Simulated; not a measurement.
# MnO3Pb, PBE +U with spin-orbit coupling: a self-consistent calculation at fixed positions

Program: an electronic-structure code (development build), plane waves with its own PAW datasets. The cell is a known structure type with other elements put in, at an estimated volume, with no exact symmetry. It was generated, and needn't be a real material.

## Input

Lengths are in Å, energies in eV and positions fractional. Keys for the starting density, mixing and convergence are left out.

```yaml
crystal:
  lattice:
    - [3.84412704, 0.0, 0.0]
    - [0.0, 3.84412704, 0.0]
    - [0.0, 0.0, 3.84412704]
  atoms:
    - { symbol: Mn, position: [0.001584484, 0.016707814, 0.004260091] }
    - { symbol: O, position: [0.500029064, 0.999166177, 0.006115762] }
    - { symbol: O, position: [0.995262974, 0.49529186, 0.009351952] }
    - { symbol: O, position: [0.994762115, 0.987343923, 0.491800885] }
    - { symbol: Pb, position: [0.508505482, 0.496402748, 0.517706754] }
kpoints:
  mp_grid: { grid: [5, 5, 5], shift: [0.0, 0.0, 0.0] }
magnetization:
  noncollinear: true
  spin_orbit: true
scf:
  occupations: { method: gaussian, width: 0.0646 }
hamiltonian:
  pseudopotentials: { kind: paw_fr }
  xc: pbe
  hubbard:
    projectors: all-electron-ortho-atomic
    sites: [{ species: Mn, l: d, u_eff: 5.66 }]
basis:
  ecutwfc: 420
```

## Result

- Free energy: -17539.4370 eV per cell, -3507.8874 eV per atom (its zero depends on the PAW datasets)
- Energy extrapolated to zero smearing: -17539.4349 eV per cell
- Valence electrons: 47
- k-points at the start of the run: 63
- Spin: spinor wavefunctions, with every site's spin moment under 0.01 μB

Electrons near each atom are the smooth valence density's integral over a sphere (radii in Å: Mn 1.40, O 0.95, Pb 1.40). The spheres may overlap, only waves up to 11 Å⁻¹ are summed, and the values aren't ionic charges.

| Atom | Electrons |
|---|---|
| Mn 1 | 15.71 |
| O 2 | 5.67 |
| O 3 | 5.67 |
| O 4 | 5.67 |
| Pb 5 | 11.77 |

Eigenvalues of the Hubbard occupation matrices (spin and orbital together):

- Mn 1 3d: 0.14 0.14 0.28 0.28 0.29 0.29 0.94 0.94 0.94 0.94

Long-wave Fourier components of the smooth valence density, as the integral over the cell of the density times exp(-iG·r), in electrons:

| h k l | d, Å | Re | Im |
|---|---|---|---|
| 0 0 1 | 3.844 | 7.51 | -0.05 |
| 0 1 0 | 3.844 | 7.40 | -1.15 |
| 1 0 0 | 3.844 | 7.47 | 0.69 |
| 0 1 1 | 2.718 | 12.0 | -2.43 |
| 0 1 -1 | 2.718 | 12.0 | -0.17 |
| 1 0 1 | 2.718 | 12.0 | -1.76 |
| 1 0 -1 | 2.718 | 12.1 | 0.84 |
| 1 1 0 | 2.718 | 12.0 | -1.12 |
| 1 -1 0 | 2.718 | 12.0 | 0.25 |
| 1 1 1 | 2.219 | -7.18 | -0.92 |
| 1 1 -1 | 2.219 | -7.18 | -1.91 |
| 1 -1 1 | 2.219 | -7.12 | 1.85 |
| 1 -1 -1 | 2.219 | -7.23 | 0.86 |
| 0 0 2 | 1.922 | 19.5 | -1.52 |

A later search on this cell and these settings reached a state 487 meV per atom lower, so the state above isn't the ground state.
